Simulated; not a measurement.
# H4Tb8Na4, PBE: a self-consistent calculation at fixed positions

Program: an electronic-structure code (development build), plane waves with its own PAW datasets. The cell is a known structure type with other elements put in, then strained and with its atoms displaced. It was generated, and needn't be a real material.

## Input

Lengths are in Å, energies in eV and positions fractional. Keys for the starting density, mixing and convergence are left out.

```yaml
crystal:
  lattice:
    - [6.550136, -0.003599, 0.001938]
    - [-0.004311, 7.874555, 0.002621]
    - [-1.653172, 0.00294, 6.078994]
  atoms:
    - { symbol: H, position: [0.210924, 0.640945, 0.990029] }
    - { symbol: H, position: [0.770087, 0.109343, 0.475177] }
    - { symbol: H, position: [0.788007, 0.384916, 0.949063] }
    - { symbol: H, position: [0.228062, 0.878724, 0.490899] }
    - { symbol: Tb, position: [0.408112, 0.846114, 0.225427] }
    - { symbol: Tb, position: [0.583819, 0.317584, 0.255768] }
    - { symbol: Tb, position: [0.599002, 0.174021, 0.729002] }
    - { symbol: Tb, position: [0.399402, 0.660379, 0.767433] }
    - { symbol: Na, position: [0.267081, 0.359515, 0.471273] }
    - { symbol: Na, position: [0.719291, 0.874492, 0.023586] }
    - { symbol: Na, position: [0.728392, 0.605953, 0.52284] }
    - { symbol: Na, position: [0.275062, 0.134991, 0.985165] }
    - { symbol: Tb, position: [0.967975, 0.580595, 0.232386] }
    - { symbol: Tb, position: [0.038931, 0.087321, 0.285127] }
    - { symbol: Tb, position: [0.043315, 0.430822, 0.793999] }
    - { symbol: Tb, position: [0.970292, 0.910327, 0.706031] }
kpoints:
  mp_grid: { grid: [3, 3, 3], shift: [0.5, 0.0, 0.5] }
magnetization:
  spin_polarized: false
scf:
  occupations: { method: fermi_dirac }
  lower_state_search: "off"
hamiltonian:
  pseudopotentials: { kind: paw }
  xc: pbe
basis:
  ecutwfc: 420
```

## Result

- Free energy: -85511.7773 eV per cell, -5344.4861 eV per atom (its zero depends on the PAW datasets)
- Energy extrapolated to zero smearing: -85508.6401 eV per cell
- Valence electrons: 192
- k-points at the start of the run: 14
- Spin: not polarised

Electrons near each atom are the smooth valence density's integral over a sphere (radii in Å: H 0.66, Tb 1.40, Na 1.40). The spheres may overlap, only waves up to 11 Å⁻¹ are summed, and the values aren't ionic charges.

| Atom | Electrons |
|---|---|
| H 1 | 0.68 |
| H 2 | 0.66 |
| H 3 | 0.64 |
| H 4 | 0.64 |
| Tb 5 | 16.99 |
| Tb 6 | 17.00 |
| Tb 7 | 16.98 |
| Tb 8 | 17.01 |
| Na 9 | 8.73 |
| Na 10 | 8.68 |
| Na 11 | 8.68 |
| Na 12 | 8.71 |
| Tb 13 | 16.97 |
| Tb 14 | 17.01 |
| Tb 15 | 17.05 |
| Tb 16 | 16.96 |

Long-wave Fourier components of the smooth valence density, as its integral over the cell times exp(-iG·r), in electrons:

| h k l | d, Å | Re | Im |
|---|---|---|---|
| 0 1 0 | 7.875 | -0.39 | -2.46 |
| 1 0 0 | 6.321 | 5.41 | -3.05 |
| 0 0 1 | 6.080 | -0.16 | -1.36 |
| 1 0 -1 | 5.100 | -3.06 | -5.49 |
| 1 -1 0 | 4.931 | -6.03 | -2.97 |
| 1 1 0 | 4.927 | 0.61 | 3.78 |
| 0 1 1 | 4.814 | 3.80 | 0.60 |
| 0 1 -1 | 4.811 | 10.3 | 9.65 |
| 1 -1 -1 | 4.283 | 8.34 | 7.31 |
| 1 1 -1 | 4.278 | 10.9 | -9.54 |
| 0 2 0 | 3.937 | 0.09 | -1.33 |
| 1 0 1 | 3.901 | -3.74 | -3.54 |
| 1 -1 1 | 3.495 | -33.1 | 6.53 |
| 1 1 1 | 3.495 | -34.4 | 0.68 |

This state isn't known to be the ground state.
